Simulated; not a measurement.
# MoO6RuSr2, r2SCAN: a self-consistent calculation at fixed positions

Program: an electronic-structure code (development build), plane waves with its own PAW datasets. The cell is a known structure type with other elements put in, at an estimated volume. It was generated, and needn't be a real material.

## Input

Lengths are in Å, energies in eV and positions fractional. Keys for the starting density, mixing and convergence are left out.

```yaml
crystal:
  lattice:
    - [0.0, 3.933517, 3.933517]
    - [3.933517, 0.0, 3.933517]
    - [3.933517, 3.933517, 0.0]
  atoms:
    - { symbol: Mo, position: [0.0, 0.0, 0.0] }
    - { symbol: O, position: [0.75, 0.25, 0.25] }
    - { symbol: O, position: [0.25, 0.75, 0.25] }
    - { symbol: O, position: [0.25, 0.75, 0.75] }
    - { symbol: O, position: [0.75, 0.25, 0.75] }
    - { symbol: O, position: [0.25, 0.25, 0.75] }
    - { symbol: O, position: [0.75, 0.75, 0.25] }
    - { symbol: Ru, position: [0.5, 0.5, 0.5] }
    - { symbol: Sr, position: [0.25, 0.25, 0.25] }
    - { symbol: Sr, position: [0.75, 0.75, 0.75] }
kpoints:
  mp_grid: { grid: [4, 4, 4], shift: [0.0, 0.0, 0.0] }
magnetization:
  spin_polarized: false
scf:
  occupations: { method: fermi_dirac }
  lower_state_search: "off"
hamiltonian:
  pseudopotentials: { kind: paw }
  xc: r2scan
basis:
  ecutwfc: 500
```

## Result

- Free energy: -21388.3762 eV per cell, -2138.8376 eV per atom (its zero depends on the PAW datasets)
- Energy extrapolated to zero smearing: -21388.3302 eV per cell
- Valence electrons: 86
- k-points at the start of the run: 8
- Spin: not polarised

Electrons near each atom are the smooth valence density's integral over a sphere (radii in Å: Mo 1.40, O 0.95, Ru 1.40, Sr 1.40). The spheres may overlap, only waves up to 11 Å⁻¹ are summed, and the values aren't ionic charges.

| Atom | Electrons |
|---|---|
| Mo 1 | 13.41 |
| O 2 | 5.79 |
| O 3 | 5.79 |
| O 4 | 5.79 |
| O 5 | 5.79 |
| O 6 | 5.79 |
| O 7 | 5.79 |
| Ru 8 | 16.00 |
| Sr 9 | 8.02 |
| Sr 10 | 8.02 |

Long-wave Fourier components of the smooth valence density, as its integral over the cell times exp(-iG·r), in electrons:

| h k l | d, Å | Re | Im |
|---|---|---|---|
| 0 1 0 | 4.542 | -2.18 | 0.00 |
| 1 0 0 | 4.542 | -2.18 | 0.00 |
| 1 1 1 | 4.542 | -2.18 | 0.00 |
| 0 0 1 | 4.542 | -2.18 | 0.00 |
| 0 1 1 | 3.933 | 19.2 | 0.00 |
| 1 0 1 | 3.933 | 19.2 | 0.00 |
| 1 1 0 | 3.933 | 19.2 | 0.00 |
| 1 1 2 | 2.781 | 15.6 | 0.00 |
| 1 2 1 | 2.781 | 15.6 | 0.00 |
| 1 -1 0 | 2.781 | 15.6 | 0.00 |
| 2 1 1 | 2.781 | 15.6 | 0.00 |
| 0 1 -1 | 2.781 | 15.6 | 0.00 |
| 1 0 -1 | 2.781 | 15.6 | 0.00 |
| 1 2 2 | 2.372 | -1.80 | 0.00 |

This state isn't known to be the ground state.
